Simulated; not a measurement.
# Pb2Tb, ωPBEh: a self-consistent calculation at fixed positions

Program: an electronic-structure code (development build), plane waves with its own PAW datasets. The cell is a known structure type with other elements put in, at an estimated volume. It was generated, and needn't be a real material.

## Input

Lengths are in Å, energies in eV and positions fractional. Keys for the starting density, mixing and convergence are left out.

```yaml
crystal:
  lattice:
    - [2.39104584, 4.14141011, 0.0]
    - [-2.39104584, 4.14141011, 0.0]
    - [0.0, 0.0, 4.669666]
  atoms:
    - { symbol: Pb, position: [0.3333, 0.3334, 0.5], spin: 0.0 }
    - { symbol: Pb, position: [0.6666, 0.6667, 0.5], spin: 0.0 }
    - { symbol: Tb, position: [0.0, 0.0, 0.0], spin: 6.0 }
kpoints:
  mp_grid: { grid: [4, 4, 4], shift: [0, 0, 0] }
magnetization:
  spin_polarized: true
scf:
  occupations: { method: fermi_dirac }
hamiltonian:
  pseudopotentials: { kind: paw }
  xc: wpbeh
basis:
  ecutwfc: 420
```

## Result

- Free energy: -33733.7996 eV per cell, -11244.5999 eV per atom (its zero depends on the PAW datasets)
- Energy extrapolated to zero smearing: -33733.7746 eV per cell
- Valence electrons: 47
- k-points at the start of the run: 21
- Spin: collinear
- Total spin moment of the cell: about 6.4 μB

Electrons near each atom are the smooth valence density's integral over a sphere (radii in Å: Pb 1.40, Tb 1.40). The spheres may overlap, only waves up to 11 Å⁻¹ are summed, and the values aren't ionic charges. The spin moments are the program's own, from other spheres that don't overlap.

| Atom | Electrons | Spin moment, μB |
|---|---|---|
| Pb 1 | 12.24 | 0.00 |
| Pb 2 | 12.24 | 0.00 |
| Tb 3 | 16.49 | 6.25 |

Long-wave Fourier components of the smooth valence density, as its integral over the cell times exp(-iG·r), in electrons:

| h k l | d, Å | Re | Im |
|---|---|---|---|
| 0 0 1 | 4.670 | -6.24 | 0.00 |
| 0 1 0 | 4.141 | 4.08 | 0.00 |
| 1 0 0 | 4.141 | 4.08 | 0.00 |
| 1 1 0 | 4.141 | 4.09 | 0.00 |
| 0 1 1 | 3.098 | 19.3 | 0.00 |
| 0 1 -1 | 3.098 | 19.3 | 0.00 |
| 1 0 1 | 3.098 | 19.3 | 0.00 |
| 1 0 -1 | 3.098 | 19.3 | 0.00 |
| 1 1 1 | 3.098 | 19.3 | 0.00 |
| 1 1 -1 | 3.098 | 19.3 | 0.00 |
| 1 -1 0 | 2.391 | 20.7 | 0.01 |
| 1 2 0 | 2.391 | 20.7 | 0.00 |
| 2 1 0 | 2.391 | 20.7 | 0.00 |
| 0 0 2 | 2.335 | 20.0 | 0.00 |

This state isn't known to be the ground state. A hybrid can settle in a wrong state on a partly filled d or f shell, so these values are doubtful.
